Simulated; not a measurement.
# As, a composed functional: a self-consistent calculation at fixed positions

Program: an electronic-structure code (development build), plane waves with its own PAW datasets. The system is an isolated atom, molecule or cluster in a periodic box.

## Input

Lengths are in Å, energies in eV and positions fractional. Keys for the starting density, mixing and convergence are left out.

```yaml
crystal:
  lattice:
    - [10.899033, 0.0, 0.0]
    - [0.0, 10.376037, 0.0]
    - [0.0, 0.0, 10.978312]
  atoms:
    - { symbol: As, position: [0.818955, 0.763686, 0.648052] }
kpoints:
  mp_grid: { grid: [1, 1, 1], shift: [0.0, 0.0, 0.0] }
magnetization:
  spin_polarized: false
scf:
  occupations: { method: fermi_dirac }
  lower_state_search: "off"
hamiltonian:
  pseudopotentials: { kind: paw }
  xc: { exchange: { b88: 0.44, rpw86: 0.56 }, correlation: pbe }
basis:
  ecutwfc: 420
```

## Result

- Free energy: -4874.9937 eV per cell, -4874.9937 eV per atom (its zero depends on the PAW datasets)
- Energy extrapolated to zero smearing: -4874.7858 eV per cell
- Valence electrons: 15
- k-points at the start of the run: 1
- Spin: not polarised

Electrons near each atom are the smooth valence density's integral over a sphere (radii in Å: As 1.40). The spheres may overlap, only waves up to 11 Å⁻¹ are summed, and the values aren't ionic charges.

| Atom | Electrons |
|---|---|
| As 1 | 13.43 |

Long-wave Fourier components of the smooth valence density, as its integral over the cell times exp(-iG·r), in electrons:

| h k l | d, Å | Re | Im |
|---|---|---|---|
| 0 0 1 | 10.978 | -8.61 | 11.6 |
| 1 0 0 | 10.899 | 6.05 | 13.1 |
| 0 1 0 | 10.376 | 1.23 | 14.3 |
| 1 0 1 | 7.735 | -13.6 | -2.86 |
| 1 0 -1 | 7.735 | 6.62 | -12.2 |
| 0 1 1 | 7.541 | -11.8 | -7.28 |
| 0 1 -1 | 7.541 | 10.3 | -9.18 |
| 1 1 0 | 7.515 | -12.0 | 6.86 |
| 1 -1 0 | 7.515 | 13.0 | -4.70 |
| 1 1 1 | 6.201 | 1.61 | -13.2 |
| 1 1 -1 | 6.201 | 12.2 | 5.33 |
| 1 -1 1 | 6.201 | -3.86 | 12.8 |
| 1 -1 -1 | 6.201 | -11.1 | -7.34 |
| 0 0 2 | 5.489 | -3.70 | -12.4 |

This state isn't known to be the ground state.
